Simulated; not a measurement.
# Si2Ni, PBE: a self-consistent calculation at fixed positions

Program: an electronic-structure code (development build), plane waves with its own PAW datasets. The cell is strained, with displaced atoms. It was generated, and needn't be a real material.

## Input

Lengths are in Å, energies in eV and positions fractional. Keys for the starting density, mixing and convergence are left out.

```yaml
crystal:
  lattice:
    - [-0.023677, 2.686234, 2.731654]
    - [2.713644, -0.002041, 2.710018]
    - [2.686572, 2.637526, 0.025032]
  atoms:
    - { symbol: Si, position: [0.281529, 0.298518, 0.213815] }
    - { symbol: Si, position: [0.820986, 0.752551, 0.722856] }
    - { symbol: Ni, position: [0.085289, 0.964342, 0.977666] }
kpoints:
  mp_grid: { grid: [6, 6, 6], shift: [0.0, 0.0, 0.5] }
magnetization:
  spin_polarized: true
  magnetic_field: -225.18
scf:
  occupations: { method: cold, width: 0.111 }
hamiltonian:
  pseudopotentials: { kind: paw }
  xc: pbe
basis:
  ecutwfc: 420
```

## Result

- Free energy: -7112.0244 eV per cell, -2370.6748 eV per atom (its zero depends on the PAW datasets)
- Energy extrapolated to zero smearing: -7112.0249 eV per cell
- Valence electrons: 26
- k-points at the start of the run: 108
- Spin: collinear, with every site's spin moment under 0.01 μB

Electrons near each atom are the smooth valence density's integral over a sphere (radii in Å: Si 1.40, Ni 1.38). The spheres may overlap, only waves up to 11 Å⁻¹ are summed, and the values aren't ionic charges.

| Atom | Electrons |
|---|---|
| Si 1 | 3.84 |
| Si 2 | 3.71 |
| Ni 3 | 18.66 |

Long-wave Fourier components of the smooth valence density, as its integral over the cell times exp(-iG·r), in electrons:

| h k l | d, Å | Re | Im |
|---|---|---|---|
| 1 0 0 | 3.147 | 12.3 | -7.26 |
| 0 1 0 | 3.114 | 13.2 | 3.20 |
| 1 1 1 | 3.110 | 13.7 | -2.35 |
| 0 0 1 | 3.072 | 13.7 | 1.94 |
| 0 1 1 | 2.712 | 10.6 | 4.58 |
| 1 1 0 | 2.708 | 11.0 | -3.24 |
| 1 0 1 | 2.662 | 10.4 | -4.78 |
| 1 -1 0 | 1.918 | 7.13 | -6.87 |
| 1 2 1 | 1.918 | 9.86 | 0.58 |
| 2 1 1 | 1.915 | 7.53 | -6.44 |
| 1 0 -1 | 1.915 | 7.73 | -6.21 |
| 0 1 -1 | 1.882 | 9.61 | 0.89 |
| 1 1 2 | 1.882 | 9.66 | -0.29 |
| 1 -1 -1 | 1.643 | 5.31 | -6.73 |

This state isn't known to be the ground state.
